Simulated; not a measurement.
# Li4S8Co2Sn2, r2SCAN: a self-consistent calculation at fixed positions

Program: an electronic-structure code (development build), plane waves with its own PAW datasets. The cell is a crystal's, with a point defect. It was generated, and needn't be a real material.

## Input

Lengths are in Å, energies in eV and positions fractional. Keys for the starting density, mixing and convergence are left out.

```yaml
crystal:
  lattice:
    - [6.40855, -0.025638, 0.014597]
    - [-0.027154, 6.831565, -0.045809]
    - [0.01995, -0.054148, 8.029496]
  atoms:
    - { symbol: Li, position: [0.29733, 0.15723, 0.444851] }
    - { symbol: Li, position: [0.796496, 0.836698, 0.957717] }
    - { symbol: S, position: [0.296795, 0.661118, 0.210376] }
    - { symbol: Li, position: [0.798091, 0.324255, 0.705307] }
    - { symbol: Co, position: [0.810858, 0.319777, 0.214594] }
    - { symbol: Co, position: [0.301515, 0.68502, 0.687824] }
    - { symbol: Sn, position: [0.304428, 0.186065, 0.94001] }
    - { symbol: Sn, position: [0.795485, 0.82065, 0.451086] }
    - { symbol: S, position: [0.438842, 0.3128, 0.204489] }
    - { symbol: S, position: [0.934941, 0.674858, 0.69283] }
    - { symbol: S, position: [0.932118, 0.204569, 0.968374] }
    - { symbol: S, position: [0.428935, 0.815898, 0.459252] }
    - { symbol: S, position: [0.414881, 0.860895, 0.936444] }
    - { symbol: S, position: [0.919374, 0.158425, 0.427307] }
    - { symbol: S, position: [0.436423, 0.341833, 0.69611] }
    - { symbol: Li, position: [0.924531, 0.649883, 0.206481] }
kpoints:
  mp_grid: { grid: [3, 3, 3], shift: [0.5, 0.5, 0.0] }
magnetization:
  spin_polarized: false
scf:
  occupations: { method: fermi_dirac }
  lower_state_search: "off"
hamiltonian:
  pseudopotentials: { kind: paw }
  xc: r2scan
total_charge: -1
basis:
  ecutwfc: 500
```

## Result

- Free energy: -30406.3604 eV per cell, -1900.3975 eV per atom (its zero depends on the PAW datasets)
- Energy extrapolated to zero smearing: -30406.1097 eV per cell
- Valence electrons: 123
- k-points at the start of the run: 14
- Spin: not polarised

Electrons near each atom are the smooth valence density's integral over a sphere (radii in Å: Li 1.40, S 1.32, Co 1.39, Sn 1.40). The spheres may overlap, only waves up to 11 Å⁻¹ are summed, and the values aren't ionic charges.

| Atom | Electrons |
|---|---|
| Li 1 | 2.82 |
| Li 2 | 2.56 |
| S 3 | 5.15 |
| Li 4 | 2.81 |
| Co 5 | 16.66 |
| Co 6 | 16.51 |
| Sn 7 | 12.44 |
| Sn 8 | 12.48 |
| S 9 | 5.33 |
| S 10 | 5.42 |
| S 11 | 5.44 |
| S 12 | 5.46 |
| S 13 | 5.39 |
| S 14 | 5.48 |
| S 15 | 5.40 |
| Li 16 | 2.96 |

Long-wave Fourier components of the smooth valence density, as its integral over the cell times exp(-iG·r), in electrons:

| h k l | d, Å | Re | Im |
|---|---|---|---|
| 0 0 1 | 8.029 | -3.63 | -1.03 |
| 0 1 0 | 6.831 | -3.18 | -0.96 |
| 1 0 0 | 6.408 | -2.70 | -3.32 |
| 0 1 -1 | 5.237 | 19.1 | -25.4 |
| 0 1 1 | 5.169 | -17.7 | -24.2 |
| 1 0 1 | 5.020 | 24.1 | -18.8 |
| 1 0 -1 | 4.997 | -29.2 | 0.08 |
| 1 -1 0 | 4.692 | -10.5 | 5.86 |
| 1 1 0 | 4.655 | 9.72 | -4.06 |
| 1 -1 1 | 4.074 | -4.85 | -4.91 |
| 1 1 -1 | 4.037 | 3.08 | -7.72 |
| 1 -1 -1 | 4.029 | -0.64 | -12.6 |
| 1 1 1 | 4.017 | -13.3 | -9.89 |
| 0 0 2 | 4.014 | -8.57 | -2.94 |

This state isn't known to be the ground state.
